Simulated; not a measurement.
# CrF6Mg, a composed functional: a self-consistent calculation at fixed positions

Program: an electronic-structure code (development build), plane waves with its own PAW datasets. The cell matches entry 1525281 of the Crystallography Open Database, at 0.994 times its volume per atom.

## Input

Lengths are in Å, energies in eV and positions fractional. Keys for the starting density, mixing and convergence are left out.

```yaml
crystal:
  lattice:
    - [5.080262, 0.0, 0.0]
    - [-2.540131, 4.399641, 0.0]
    - [0.0, -2.933091, 4.37176]
  atoms:
    - { symbol: Cr, position: [0.0, 0.0, 0.0] }
    - { symbol: F, position: [0.245, 0.9, 0.76] }
    - { symbol: F, position: [0.86, 0.105, 0.76] }
    - { symbol: F, position: [0.655, 0.515, 0.76] }
    - { symbol: F, position: [0.755, 0.1, 0.24] }
    - { symbol: F, position: [0.14, 0.895, 0.24] }
    - { symbol: F, position: [0.345, 0.485, 0.24] }
    - { symbol: Mg, position: [0.5, 0.0, 0.5] }
kpoints:
  mp_grid: { grid: [4, 5, 4], shift: [0.0, 0.0, 0.5] }
magnetization:
  spin_polarized: false
scf:
  occupations: { method: gaussian, width: 0.0926 }
  lower_state_search: "off"
hamiltonian:
  pseudopotentials: { kind: paw }
  xc: { exchange: { rpw86: 0.55, b88: 0.45 }, correlation: lyp }
basis:
  ecutwfc: 420
```

## Result

- Free energy: -10214.2589 eV per cell, -1276.7824 eV per atom (its zero depends on the PAW datasets)
- Energy extrapolated to zero smearing: -10214.2070 eV per cell
- Valence electrons: 66
- k-points at the start of the run: 40
- Spin: not polarised

Electrons near each atom are the smooth valence density's integral over a sphere (radii in Å: Cr 1.40, F 0.96, Mg 1.40). The spheres may overlap, only waves up to 11 Å⁻¹ are summed, and the values aren't ionic charges.

| Atom | Electrons |
|---|---|
| Cr 1 | 14.86 |
| F 2 | 6.73 |
| F 3 | 6.73 |
| F 4 | 6.73 |
| F 5 | 6.73 |
| F 6 | 6.73 |
| F 7 | 6.73 |
| Mg 8 | 10.06 |

Long-wave Fourier components of the smooth valence density, as its integral over the cell times exp(-iG·r), in electrons:

| h k l | d, Å | Re | Im |
|---|---|---|---|
| 0 0 1 | 4.372 | 5.25 | 0.00 |
| 0 1 -1 | 4.171 | 4.11 | 0.00 |
| 1 0 0 | 4.171 | 4.11 | 0.00 |
| 1 -1 0 | 4.171 | 4.11 | 0.00 |
| 0 1 0 | 3.654 | 24.8 | 0.00 |
| 1 0 -1 | 3.654 | 24.8 | 0.00 |
| 1 -1 1 | 3.654 | 24.8 | 0.00 |
| 0 1 -2 | 2.629 | 9.02 | 0.00 |
| 1 0 1 | 2.629 | 9.02 | 0.00 |
| 1 -1 -1 | 2.629 | 9.02 | 0.00 |
| 2 -1 0 | 2.540 | 1.73 | 0.00 |
| 1 1 -1 | 2.540 | 1.73 | 0.00 |
| 1 -2 1 | 2.540 | 1.73 | 0.00 |
| 0 1 1 | 2.253 | 0.88 | 0.00 |

This state isn't known to be the ground state.
